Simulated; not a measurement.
# LaI2, a composed functional: a self-consistent calculation at fixed positions

Program: an electronic-structure code (development build), plane waves with its own PAW datasets. The cell matches entry 1529708 of the Crystallography Open Database, at 1.010 times its volume per atom.

## Input

Lengths are in Å, energies in eV and positions fractional. Keys for the starting density, mixing and convergence are left out.

```yaml
crystal:
  lattice:
    - [0.0, 3.935373, 0.0]
    - [3.935373, 0.0, 0.0]
    - [1.967687, 1.967687, -7.008817]
  atoms:
    - { symbol: La, position: [0.0, 0.0, 0.0] }
    - { symbol: I, position: [0.365, 0.365, 0.27] }
    - { symbol: I, position: [0.635, 0.635, 0.73] }
kpoints:
  mp_grid: { grid: [5, 5, 3], shift: [0.5, 0.5, 0.0] }
magnetization:
  spin_polarized: false
scf:
  occupations: { method: methfessel_paxton, width: 0.2188 }
  lower_state_search: "off"
hamiltonian:
  pseudopotentials: { kind: paw }
  xc: { exchange: { b88: 0.75, slater: 0.25 }, correlation: pbe }
basis:
  ecutwfc: 420
```

## Result

- Free energy: -21162.8471 eV per cell, -7054.2824 eV per atom (its zero depends on the PAW datasets)
- Energy extrapolated to zero smearing: -21162.8445 eV per cell
- Valence electrons: 45
- k-points at the start of the run: 24
- Spin: not polarised

Electrons near each atom are the smooth valence density's integral over a sphere (radii in Å: La 1.40, I 1.40). The spheres may overlap, only waves up to 11 Å⁻¹ are summed, and the values aren't ionic charges.

| Atom | Electrons |
|---|---|
| La 1 | 8.19 |
| I 2 | 15.12 |
| I 3 | 15.12 |

Long-wave Fourier components of the smooth valence density, as its integral over the cell times exp(-iG·r), in electrons:

| h k l | d, Å | Re | Im |
|---|---|---|---|
| 0 0 1 | 7.009 | 5.00 | 0.00 |
| 0 1 0 | 3.789 | -10.4 | 0.00 |
| 0 1 1 | 3.789 | -10.4 | 0.00 |
| 1 0 0 | 3.789 | -10.4 | 0.00 |
| 1 0 1 | 3.789 | -10.4 | 0.00 |
| 0 0 2 | 3.504 | -16.9 | 0.00 |
| 0 1 2 | 3.010 | 20.8 | 0.00 |
| 0 1 -1 | 3.010 | 20.8 | 0.00 |
| 1 0 2 | 3.010 | 20.8 | 0.00 |
| 1 0 -1 | 3.010 | 20.8 | 0.00 |
| 1 1 1 | 2.783 | 22.2 | 0.00 |
| 1 -1 0 | 2.783 | 22.2 | 0.00 |
| 1 1 0 | 2.586 | 0.73 | 0.00 |
| 1 1 2 | 2.586 | 0.73 | 0.00 |

This state isn't known to be the ground state.
